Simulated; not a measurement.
# EuIn3, r2SCAN: a self-consistent calculation at fixed positions

Program: an electronic-structure code (development build), plane waves with its own PAW datasets. The cell is a slab in vacuum. It was generated, and needn't be a real material.

## Input

Lengths are in Å, energies in eV and positions fractional. Keys for the starting density, mixing and convergence are left out.

```yaml
crystal:
  lattice:
    - [6.731921, 0.0, 0.0]
    - [-3.409957, 5.841024, 0.0]
    - [0.0, 0.0, 14.598615]
  atoms:
    - { symbol: Eu, position: [0.879262, 0.158719, 0.088647] }
    - { symbol: In, position: [0.33214, 0.169393, 0.093895] }
    - { symbol: In, position: [0.274591, 0.621284, 0.067005] }
    - { symbol: In, position: [0.842655, 0.662534, 0.098735] }
kpoints:
  mp_grid: { grid: [3, 3, 1], shift: [0.0, 0.5, 0.0] }
magnetization:
  spin_polarized: false
scf:
  occupations: { method: fermi_dirac }
  lower_state_search: standard
hamiltonian:
  pseudopotentials: { kind: paw }
  xc: r2scan
basis:
  ecutwfc: 500
```

## Result

- Free energy: -25606.1174 eV per cell, -6401.5294 eV per atom (its zero depends on the PAW datasets)
- Energy extrapolated to zero smearing: -25605.9923 eV per cell
- Valence electrons: 56
- k-points at the start of the run: 5
- Spin: not polarised

Electrons near each atom are the smooth valence density's integral over a sphere (radii in Å: Eu 1.40, In 1.40). The spheres may overlap, only waves up to 11 Å⁻¹ are summed, and the values aren't ionic charges.

| Atom | Electrons |
|---|---|
| Eu 1 | 14.71 |
| In 2 | 11.36 |
| In 3 | 11.37 |
| In 4 | 11.34 |

Long-wave Fourier components of the smooth valence density, as its integral over the cell times exp(-iG·r), in electrons:

| h k l | d, Å | Re | Im |
|---|---|---|---|
| 0 0 1 | 14.599 | 46.3 | -28.2 |
| 0 0 2 | 7.299 | 22.6 | -44.0 |
| 1 -1 0 | 5.852 | 1.62 | 3.31 |
| 0 1 0 | 5.841 | -0.89 | -4.30 |
| 1 0 0 | 5.814 | 9.03 | -1.78 |
| 1 -1 1 | 5.432 | 0.60 | 1.90 |
| 1 -1 -1 | 5.432 | 0.76 | 5.81 |
| 0 1 1 | 5.423 | -3.98 | -3.64 |
| 0 1 -1 | 5.423 | 1.81 | -2.95 |
| 1 0 1 | 5.401 | 7.88 | -7.28 |
| 1 0 -1 | 5.401 | 6.70 | 2.79 |
| 0 0 3 | 4.866 | -3.21 | -43.1 |
| 1 -1 2 | 4.566 | -0.50 | 2.32 |
| 1 -1 -2 | 4.566 | -2.41 | 7.32 |

This state isn't known to be the ground state.
